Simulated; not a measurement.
# Co3YbB2, PBE: a self-consistent calculation at fixed positions

Program: an electronic-structure code (development build), plane waves with its own PAW datasets. The cell is strained, with displaced atoms. It was generated, and needn't be a real material.

## Input

Lengths are in Å, energies in eV and positions fractional. Keys for the starting density, mixing and convergence are left out.

```yaml
crystal:
  lattice:
    - [4.949692, -0.049898, 0.079767]
    - [-2.518059, 4.217927, -0.008169]
    - [0.048324, 0.022185, 2.9176]
  atoms:
    - { symbol: Co, position: [0.535382, 0.075084, 0.478738], spin: 3.0 }
    - { symbol: Co, position: [0.491235, 0.496581, 0.558428], spin: 3.0 }
    - { symbol: Co, position: [0.991543, 0.497526, 0.581345], spin: 3.0 }
    - { symbol: Yb, position: [0.005055, 0.043133, 0.939572], spin: 1.0 }
    - { symbol: B, position: [0.36845, 0.702136, 0.091427] }
    - { symbol: B, position: [0.713849, 0.322286, 0.993263] }
kpoints:
  mp_grid: { grid: [4, 4, 6], shift: [0.5, 0.5, 0.5] }
magnetization:
  spin_polarized: true
scf:
  occupations: { method: fermi_dirac, width: 0.0476 }
hamiltonian:
  pseudopotentials: { kind: paw }
  xc: pbe
basis:
  ecutwfc: 420
```

## Result

- Free energy: -29484.5848 eV per cell, -4914.0975 eV per atom (its zero depends on the PAW datasets)
- Energy extrapolated to zero smearing: -29484.5609 eV per cell
- Valence electrons: 81
- k-points at the start of the run: 48
- Spin: collinear
- Total spin moment of the cell: about -0.1 μB

Electrons near each atom are the smooth valence density's integral over a sphere (radii in Å: Co 1.39, Yb 1.40, B 1.15). The spheres may overlap, only waves up to 11 Å⁻¹ are summed, and the values aren't ionic charges. The spin moments are the program's own, from other spheres that don't overlap.

| Atom | Electrons | Spin moment, μB |
|---|---|---|
| Co 1 | 18.14 | -0.01 |
| Co 2 | 17.48 | -0.04 |
| Co 3 | 17.98 | 0.00 |
| Yb 4 | 22.48 | -0.08 |
| B 5 | 3.06 | 0.00 |
| B 6 | 4.15 | 0.00 |

Long-wave Fourier components of the smooth valence density, as its integral over the cell times exp(-iG·r), in electrons:

| h k l | d, Å | Re | Im |
|---|---|---|---|
| 1 -1 0 | 4.300 | 2.20 | 1.48 |
| 1 0 0 | 4.222 | 3.44 | 3.09 |
| 0 1 0 | 4.192 | 1.12 | -12.3 |
| 0 0 1 | 2.916 | -17.3 | 14.3 |
| 2 -1 0 | 2.473 | 4.48 | 0.29 |
| 1 -2 0 | 2.455 | 5.76 | -0.66 |
| 1 0 1 | 2.441 | 24.0 | 6.18 |
| 1 -1 1 | 2.437 | 20.7 | 11.3 |
| 1 1 0 | 2.412 | 6.60 | 2.37 |
| 0 1 1 | 2.412 | 23.7 | -3.87 |
| 1 -1 -1 | 2.391 | 22.5 | 0.59 |
| 0 1 -1 | 2.377 | 20.6 | 7.33 |
| 1 0 -1 | 2.360 | 23.4 | -10.8 |
| 2 -2 0 | 2.150 | 40.2 | 12.3 |

This state isn't known to be the ground state.
